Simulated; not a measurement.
# Ti4S12Ba3, r2SCAN: a self-consistent calculation at fixed positions

Program: an electronic-structure code (development build), plane waves with its own PAW datasets. The cell is a crystal's, with a point defect. It was generated, and needn't be a real material.

## Input

Lengths are in Å, energies in eV and positions fractional. Keys for the starting density, mixing and convergence are left out.

```yaml
crystal:
  lattice:
    - [6.805132, 0.026385, -0.006475]
    - [-3.379716, 5.879834, -0.037642]
    - [-0.011113, -0.08102, 11.595216]
  atoms:
    - { symbol: Ti, position: [0.977476, 0.010633, 0.01954], spin: 0.81 }
    - { symbol: Ti, position: [0.033838, 0.998804, 0.504996], spin: 0.81 }
    - { symbol: Ti, position: [0.991949, 0.007875, 0.270711], spin: 0.81 }
    - { symbol: Ti, position: [0.00545, 0.981869, 0.765068], spin: 0.81 }
    - { symbol: S, position: [0.148189, 0.294659, 0.116663] }
    - { symbol: S, position: [0.161982, 0.340445, 0.618382] }
    - { symbol: S, position: [0.853127, 0.167845, 0.367745] }
    - { symbol: S, position: [0.834275, 0.141589, 0.876825] }
    - { symbol: S, position: [0.672062, 0.811583, 0.120572] }
    - { symbol: S, position: [0.660369, 0.824802, 0.618735] }
    - { symbol: S, position: [0.829531, 0.668421, 0.373938] }
    - { symbol: S, position: [0.826799, 0.672227, 0.872194] }
    - { symbol: S, position: [0.112655, 0.805267, 0.120445] }
    - { symbol: S, position: [0.139255, 0.832168, 0.620846] }
    - { symbol: S, position: [0.314169, 0.168017, 0.373319] }
    - { symbol: S, position: [0.335676, 0.169985, 0.874403] }
    - { symbol: Ba, position: [0.31799, 0.641094, 0.875452] }
    - { symbol: Ba, position: [0.688168, 0.348916, 0.129596] }
    - { symbol: Ba, position: [0.677264, 0.3457, 0.613097] }
kpoints:
  mp_grid: { grid: [3, 3, 2], shift: [0.0, 0.5, 0.0] }
magnetization:
  spin_polarized: true
scf:
  occupations: { method: fermi_dirac, width: 0.0791 }
  lower_state_search: "off"
hamiltonian:
  pseudopotentials: { kind: paw }
  xc: r2scan
basis:
  ecutwfc: 500
```

## Result

- Free energy: -38809.8434 eV per cell, -2042.6233 eV per atom (its zero depends on the PAW datasets)
- Valence electrons: 150
- Spin: collinear
- Total spin moment of the cell: about -1.0 μB

Electrons near each atom are the smooth valence density's integral over a sphere (radii in Å: Ti 1.40, S 1.32, Ba 1.40). The spheres may overlap, only waves up to 11 Å⁻¹ are summed, and the values aren't ionic charges. The spin moments are the program's own, from other spheres that don't overlap.

| Atom | Electrons | Spin moment, μB |
|---|---|---|
| Ti 1 | 11.75 | 0.01 |
| Ti 2 | 11.38 | 0.02 |
| Ti 3 | 11.52 | 0.03 |
| Ti 4 | 11.22 | 0.01 |
| S 5 | 5.64 | 0.00 |
| S 6 | 5.28 | -0.07 |
| S 7 | 5.45 | -0.07 |
| S 8 | 5.47 | -0.02 |
| S 9 | 5.43 | -0.04 |
| S 10 | 5.21 | -0.15 |
| S 11 | 5.30 | -0.20 |
| S 12 | 5.42 | -0.02 |
| S 13 | 5.36 | -0.07 |
| S 14 | 5.56 | -0.02 |
| S 15 | 5.44 | -0.07 |
| S 16 | 5.36 | -0.02 |
| Ba 17 | 7.28 | 0.00 |
| Ba 18 | 7.30 | 0.00 |
| Ba 19 | 7.28 | 0.00 |

Long-wave Fourier components of the smooth valence density, as its integral over the cell times exp(-iG·r), in electrons:

| h k l | d, Å | Re | Im |
|---|---|---|---|
| 0 0 1 | 11.594 | 5.50 | 4.50 |
| 1 0 0 | 5.913 | 44.8 | 7.36 |
| 0 1 0 | 5.893 | 37.8 | -5.02 |
| 1 -1 0 | 5.873 | 44.2 | -6.40 |
| 0 0 2 | 5.797 | 2.29 | -5.42 |
| 1 0 -1 | 5.286 | -7.57 | 4.52 |
| 0 1 -1 | 5.283 | 3.58 | 6.71 |
| 1 -1 1 | 5.251 | -3.51 | 4.52 |
| 1 0 1 | 5.249 | 4.73 | -4.42 |
| 1 -1 -1 | 5.228 | 0.47 | 11.2 |
| 0 1 1 | 5.224 | -8.35 | 0.19 |
| 0 1 -2 | 4.162 | -0.67 | -6.22 |
| 1 0 -2 | 4.157 | -2.97 | -2.99 |
| 1 -1 2 | 4.137 | -1.80 | 4.69 |

This state isn't known to be the ground state.
